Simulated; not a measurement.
# S3Nb2Sn2, PBE: a self-consistent calculation at fixed positions

Program: an electronic-structure code (development build), plane waves with its own PAW datasets. The cell is a crystal's, with a point defect. It was generated, and needn't be a real material.

## Input

Lengths are in Å, energies in eV and positions fractional. Keys for the starting density, mixing and convergence are left out.

```yaml
crystal:
  lattice:
    - [3.328469, -0.041605, 0.002099]
    - [-1.700265, 2.915456, 0.053384]
    - [0.01097, 0.328454, 17.427799]
  atoms:
    - { symbol: S, position: [0.995996, 0.031651, 0.661931] }
    - { symbol: S, position: [0.024909, 0.033626, 0.341061] }
    - { symbol: S, position: [0.000625, 0.999968, 0.837846] }
    - { symbol: Nb, position: [0.316494, 0.655307, 0.253185], spin: 1, spin_axis: [1.0, 0.0, 0.0] }
    - { symbol: Nb, position: [0.671641, 0.3199, 0.750455], spin: 1, spin_axis: [-0.5, 0.86602, 0.0] }
    - { symbol: Sn, position: [0.995571, 0.004444, 0.998788] }
    - { symbol: Sn, position: [0.002334, 0.001873, 0.502681] }
kpoints:
  mp_grid: { grid: [6, 6, 1], shift: [0.0, 0.0, 0.0] }
magnetization:
  noncollinear: true
  spin_orbit: false
scf:
  occupations: { method: methfessel_paxton, width: 0.1022 }
hamiltonian:
  pseudopotentials: { kind: paw }
  xc: pbe
total_charge: -2
basis:
  ecutwfc: 420
```

## Result

- Free energy: -23842.9075 eV per cell, -3406.1296 eV per atom (its zero depends on the PAW datasets)
- Energy extrapolated to zero smearing: -23842.9061 eV per cell
- Valence electrons: 74
- k-points at the start of the run: 20
- Spin: spinor wavefunctions, with every site's spin moment under 0.01 μB

Electrons near each atom are the smooth valence density's integral over a sphere (radii in Å: S 1.32, Nb 1.40, Sn 1.40). The spheres may overlap, only waves up to 11 Å⁻¹ are summed, and the values aren't ionic charges.

| Atom | Electrons |
|---|---|
| S 1 | 5.64 |
| S 2 | 5.62 |
| S 3 | 5.65 |
| Nb 4 | 11.40 |
| Nb 5 | 11.76 |
| Sn 6 | 12.21 |
| Sn 7 | 12.26 |

Long-wave Fourier components of the smooth valence density, as its integral over the cell times exp(-iG·r), in electrons:

| h k l | d, Å | Re | Im |
|---|---|---|---|
| 0 0 1 | 17.419 | -3.39 | 5.36 |
| 0 0 2 | 8.709 | -5.13 | 5.23 |
| 0 0 3 | 5.806 | 5.31 | 0.99 |
| 0 0 4 | 4.355 | 32.0 | -4.36 |
| 0 0 5 | 3.484 | -1.66 | -1.77 |
| 1 -1 0 | 2.916 | 15.9 | 1.28 |
| 0 0 6 | 2.903 | 10.1 | -0.15 |
| 0 1 0 | 2.892 | 16.6 | -1.99 |
| 1 -1 -1 | 2.884 | -11.5 | -1.85 |
| 0 1 1 | 2.871 | 9.90 | 3.35 |
| 1 -1 1 | 2.868 | 9.00 | 1.64 |
| 1 0 0 | 2.854 | 17.1 | -0.29 |
| 0 1 -1 | 2.836 | -12.1 | -2.85 |
| 1 0 1 | 2.825 | -12.8 | 2.46 |

This state isn't known to be the ground state.
